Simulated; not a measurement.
# Si4Er4Al2, PBE +U: a self-consistent calculation at fixed positions

Program: an electronic-structure code (development build), plane waves with its own PAW datasets. The cell matches entry 1526750 of the Crystallography Open Database, at 0.975 times its volume per atom.

## Input

Lengths are in Å, energies in eV and positions fractional. Keys for the starting density, mixing and convergence are left out.

```yaml
crystal:
  lattice:
    - [-4.22829302, 2.83522192, 1.98847266]
    - [4.22829302, -2.83522192, 1.98847266]
    - [8.45658604, 5.67044385, -3.97694532]
  atoms:
    - { symbol: Si, position: [0.79, 0.5, 0.145], spin: 0.0 }
    - { symbol: Si, position: [0.79, 0.5, 0.645], spin: 0.0 }
    - { symbol: Si, position: [0.21, 0.5, 0.355], spin: 0.0 }
    - { symbol: Si, position: [0.21, 0.5, 0.855], spin: 0.0 }
    - { symbol: Er, position: [0.5, 0.21218, 0.35609], spin: 3.0 }
    - { symbol: Er, position: [0.5, 0.21218, 0.85609], spin: 3.0 }
    - { symbol: Er, position: [0.5, 0.78782, 0.14391], spin: 3.0 }
    - { symbol: Er, position: [0.5, 0.78782, 0.64391], spin: 3.0 }
    - { symbol: Al, position: [0.0, 0.0, 0.0], spin: 0.0 }
    - { symbol: Al, position: [0.0, 0.0, 0.5], spin: 0.0 }
kpoints:
  mp_grid: { grid: [6, 5, 2], shift: [0.5, 0.5, 0.5] }
magnetization:
  spin_polarized: true
scf:
  occupations: { method: methfessel_paxton, width: 0.0104 }
hamiltonian:
  pseudopotentials: { kind: paw }
  xc: pbe
  hubbard:
    projectors: all-electron-ortho-atomic
    sites: [{ species: Er, l: f, u_eff: 2.04 }]
basis:
  ecutwfc: 420
```

## Result

- Free energy: -51971.7560 eV per cell, -5197.1756 eV per atom (its zero depends on the PAW datasets)
- Energy extrapolated to zero smearing: -51971.7560 eV per cell
- Valence electrons: 110
- k-points at the start of the run: 30
- Spin: collinear
- Total spin moment of the cell: about 11.6 μB

Electrons near each atom are the smooth valence density's integral over a sphere (radii in Å: Si 1.40, Er 1.40, Al 1.40). The spheres may overlap, only waves up to 11 Å⁻¹ are summed, and the values aren't ionic charges. The spin moments are the program's own, from other spheres that don't overlap.

| Atom | Electrons | Spin moment, μB |
|---|---|---|
| Si 1 | 3.58 | 0.00 |
| Si 2 | 3.58 | 0.00 |
| Si 3 | 3.58 | 0.00 |
| Si 4 | 3.58 | 0.00 |
| Er 5 | 19.98 | 2.87 |
| Er 6 | 19.98 | 2.87 |
| Er 7 | 19.98 | 2.87 |
| Er 8 | 19.98 | 2.87 |
| Al 9 | 2.23 | -0.01 |
| Al 10 | 2.23 | -0.01 |

Long-wave Fourier components of the smooth valence density, as its integral over the cell times exp(-iG·r), in electrons:

| h k l | d, Å | Re | Im |
|---|---|---|---|
| 0 0 2 | 4.710 | -16.3 | 0.00 |
| 1 -1 0 | 4.710 | -16.3 | 0.00 |
| 1 -1 -2 | 4.228 | -50.4 | 0.00 |
| 0 1 0 | 3.599 | 10.2 | 0.00 |
| 1 0 -2 | 3.599 | 10.2 | 0.00 |
| 0 1 -2 | 3.256 | -57.8 | 0.00 |
| 1 0 0 | 3.256 | -57.8 | 0.00 |
| 1 -1 2 | 2.835 | 52.8 | 0.00 |
| 0 1 2 | 2.580 | 46.8 | 0.00 |
| 1 0 -4 | 2.580 | 46.8 | 0.00 |
| 1 -2 0 | 2.580 | 46.8 | 0.00 |
| 2 -1 -2 | 2.580 | 46.8 | 0.00 |
| 1 -1 -4 | 2.524 | 32.8 | 0.00 |
| 2 -2 -2 | 2.524 | 32.8 | 0.00 |

This state isn't known to be the ground state. An open f shell has many self-consistent states, and a run often ends in a higher one.
